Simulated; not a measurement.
# Na2N4P2, a composed functional: a self-consistent calculation at fixed positions

Program: an electronic-structure code (development build), plane waves with its own PAW datasets. The cell is a known structure type with other elements put in, at an estimated volume, with no exact symmetry. It was generated, and needn't be a real material.

## Input

Lengths are in Å, energies in eV and positions fractional. Keys for the starting density, mixing and convergence are left out.

```yaml
crystal:
  lattice:
    - [-2.42341454, 2.40179808, 3.39257317]
    - [2.39292355, -2.39601347, 3.36671805]
    - [2.42694659, 2.39954552, -3.38845028]
  atoms:
    - { symbol: Na, position: [0.501039, 0.514369, 0.003415] }
    - { symbol: Na, position: [0.23982, 0.745138, 0.483466] }
    - { symbol: "N", position: [0.374004, 0.252498, 0.373009] }
    - { symbol: "N", position: [0.7538, 0.132321, 0.137004] }
    - { symbol: "N", position: [0.883353, 0.004094, 0.637189] }
    - { symbol: "N", position: [0.997395, 0.612473, 0.883115] }
    - { symbol: P, position: [0.012888, 0.020417, 0.026652] }
    - { symbol: P, position: [0.745842, 0.245659, 0.48916] }
kpoints:
  mp_grid: { grid: [5, 5, 5], shift: [0.5, 0.5, 0.5] }
magnetization:
  spin_polarized: false
scf:
  occupations: { method: fermi_dirac }
  lower_state_search: "off"
hamiltonian:
  pseudopotentials: { kind: paw }
  xc: { exchange: { b88: 0.66, rpbe: 0.34 }, correlation: pbesol }
basis:
  ecutwfc: 420
```

## Result

- Free energy: -6051.6463 eV per cell, -756.4558 eV per atom (its zero depends on the PAW datasets)
- Energy extrapolated to zero smearing: -6051.6463 eV per cell
- Valence electrons: 48
- k-points at the start of the run: 63
- Spin: not polarised

Electrons near each atom are the smooth valence density's integral over a sphere (radii in Å: Na 1.40, N 1.02, P 1.39). The spheres may overlap, only waves up to 11 Å⁻¹ are summed, and the values aren't ionic charges.

| Atom | Electrons |
|---|---|
| Na 1 | 8.60 |
| Na 2 | 8.64 |
| N 3 | 5.61 |
| N 4 | 5.59 |
| N 5 | 5.46 |
| N 6 | 5.42 |
| P 7 | 8.36 |
| P 8 | 8.61 |

Long-wave Fourier components of the smooth valence density, as the integral over the cell of the density times exp(-iG·r), in electrons:

| h k l | d, Å | Re | Im |
|---|---|---|---|
| 1 0 -1 | 3.941 | -0.36 | 0.78 |
| 1 0 0 | 3.917 | 0.00 | -0.96 |
| 0 1 -1 | 3.911 | -1.48 | -0.25 |
| 0 1 0 | 3.908 | -1.32 | 0.61 |
| 0 0 1 | 3.404 | 0.19 | -1.52 |
| 1 -1 0 | 3.399 | -0.12 | 0.55 |
| 1 1 -1 | 3.380 | -0.71 | -0.56 |
| 1 -1 -1 | 2.410 | 7.98 | 0.11 |
| 2 0 -1 | 2.406 | 13.8 | -8.02 |
| 1 1 -2 | 2.405 | 13.0 | 7.21 |
| 1 -1 1 | 2.401 | 7.67 | 1.37 |
| 1 1 0 | 2.392 | 13.7 | 7.51 |
| 0 2 -1 | 2.388 | 14.0 | -10.0 |
| 1 0 -2 | 2.058 | -11.1 | -4.48 |

This state isn't known to be the ground state.
